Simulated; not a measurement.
# Cs2V2Sb2, PBE: a self-consistent calculation at fixed positions

Program: an electronic-structure code (development build), plane waves with its own PAW datasets. The cell is a known structure type with other elements put in, then strained and with its atoms displaced. It was generated, and needn't be a real material.

## Input

Lengths are in Å, energies in eV and positions fractional. Keys for the starting density, mixing and convergence are left out.

```yaml
crystal:
  lattice:
    - [4.573735, 0.007721, -0.013379]
    - [0.007721, 4.614218, 0.028201]
    - [-0.023304, 0.049121, 7.941481]
  atoms:
    - { symbol: Cs, position: [0.998627, 0.497483, 0.349919] }
    - { symbol: Cs, position: [0.501239, 0.978633, 0.646947] }
    - { symbol: V, position: [0.981645, 0.977824, 0.004781] }
    - { symbol: V, position: [0.489694, 0.487393, 0.004588] }
    - { symbol: Sb, position: [0.986551, 0.500427, 0.725826] }
    - { symbol: Sb, position: [0.497467, 0.019642, 0.272633] }
kpoints:
  mp_grid: { grid: [4, 4, 3], shift: [0.5, 0.0, 0.0] }
magnetization:
  spin_polarized: false
scf:
  occupations: { method: fermi_dirac }
  lower_state_search: "off"
hamiltonian:
  pseudopotentials: { kind: paw }
  xc: pbe
basis:
  ecutwfc: 420
```

## Result

- Free energy: -30129.3853 eV per cell, -5021.5642 eV per atom (its zero depends on the PAW datasets)
- Energy extrapolated to zero smearing: -30129.2550 eV per cell
- Valence electrons: 74
- k-points at the start of the run: 24
- Spin: not polarised

Electrons near each atom are the smooth valence density's integral over a sphere (radii in Å: Cs 1.40, V 1.40, Sb 1.40). The spheres may overlap, only waves up to 11 Å⁻¹ are summed, and the values aren't ionic charges.

| Atom | Electrons |
|---|---|
| Cs 1 | 6.82 |
| Cs 2 | 6.82 |
| V 3 | 11.62 |
| V 4 | 11.62 |
| Sb 5 | 13.20 |
| Sb 6 | 13.22 |

Long-wave Fourier components of the smooth valence density, as its integral over the cell times exp(-iG·r), in electrons:

| h k l | d, Å | Re | Im |
|---|---|---|---|
| 0 0 1 | 7.941 | 11.2 | -0.81 |
| 0 1 0 | 4.614 | -0.20 | -0.14 |
| 1 0 0 | 4.574 | -0.09 | 1.43 |
| 0 1 1 | 4.011 | -1.91 | -13.6 |
| 1 0 -1 | 3.973 | 0.99 | -13.7 |
| 0 0 2 | 3.970 | -4.04 | -1.42 |
| 0 1 -1 | 3.968 | 1.89 | 14.5 |
| 1 0 1 | 3.953 | -1.12 | 14.3 |
| 1 1 0 | 3.254 | -8.81 | 3.18 |
| 1 -1 0 | 3.243 | -8.33 | -1.99 |
| 0 1 2 | 3.028 | 0.83 | 0.85 |
| 1 -1 -1 | 3.016 | 23.6 | 0.17 |
| 1 1 1 | 3.016 | 24.5 | 3.10 |
| 1 0 -2 | 3.007 | -0.36 | -0.69 |

This state isn't known to be the ground state.
